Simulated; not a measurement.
# IrO2Cr, HSE06: a self-consistent calculation at fixed positions

Program: an electronic-structure code (development build), plane waves with its own PAW datasets. The cell is a known structure type with other elements put in, at an estimated volume. It was generated, and needn't be a real material.

## Input

Lengths are in Å, energies in eV and positions fractional. Keys for the starting density, mixing and convergence are left out.

```yaml
crystal:
  lattice:
    - [2.9448084, 0.0, 0.0]
    - [-1.4724042, 2.55028183, 0.0]
    - [-1.4724042, 0.85009059, 6.00441243]
  atoms:
    - { symbol: Ir, position: [0.0, 0.0, 0.0], spin: 1.0 }
    - { symbol: O, position: [0.1112, 0.8888, 0.3336], spin: 0.0 }
    - { symbol: O, position: [0.8888, 0.1112, 0.6664], spin: 0.0 }
    - { symbol: Cr, position: [0.5, 0.5, 0.5], spin: 3.0 }
kpoints:
  mp_grid: { grid: [7, 7, 3], shift: [0, 0, 0] }
magnetization:
  spin_polarized: true
scf:
  occupations: { method: fermi_dirac, width: 0.0377 }
hamiltonian:
  pseudopotentials: { kind: paw }
  xc: hse06
basis:
  ecutwfc: 420
```

## Result

- Free energy: -16448.5890 eV per cell, -4112.1473 eV per atom (its zero depends on the PAW datasets)
- Energy extrapolated to zero smearing: -16448.5882 eV per cell
- Valence electrons: 43
- k-points at the start of the run: 44
- Spin: collinear
- Total spin moment of the cell: about 2.5 μB

Electrons near each atom are the smooth valence density's integral over a sphere (radii in Å: Ir 1.40, O 0.95, Cr 1.40). The spheres may overlap, only waves up to 11 Å⁻¹ are summed, and the values aren't ionic charges. The spin moments are the program's own, from other spheres that don't overlap.

| Atom | Electrons | Spin moment, μB |
|---|---|---|
| Ir 1 | 15.90 | -0.34 |
| O 2 | 5.85 | -0.02 |
| O 3 | 5.85 | -0.02 |
| Cr 4 | 14.24 | 2.47 |

Long-wave Fourier components of the smooth valence density, as its integral over the cell times exp(-iG·r), in electrons:

| h k l | d, Å | Re | Im |
|---|---|---|---|
| 0 0 1 | 6.004 | -3.26 | 0.00 |
| 0 0 2 | 3.002 | 14.8 | 0.00 |
| 1 0 0 | 2.525 | 5.87 | 0.00 |
| 1 -1 -1 | 2.525 | 5.87 | 0.00 |
| 0 1 0 | 2.525 | 5.87 | 0.00 |
| 0 1 1 | 2.454 | 17.1 | 0.00 |
| 1 0 -1 | 2.454 | 17.1 | 0.00 |
| 1 -1 0 | 2.454 | 17.1 | 0.00 |
| 1 0 1 | 2.219 | 7.63 | 0.00 |
| 1 -1 -2 | 2.219 | 7.63 | 0.00 |
| 0 1 -1 | 2.219 | 7.63 | 0.00 |
| 0 1 2 | 2.082 | -6.82 | 0.00 |
| 1 0 -2 | 2.082 | -6.82 | 0.00 |
| 1 -1 1 | 2.082 | -6.81 | 0.00 |

This state isn't known to be the ground state. A hybrid can settle in a wrong state on a partly filled d or f shell, so these values are doubtful.
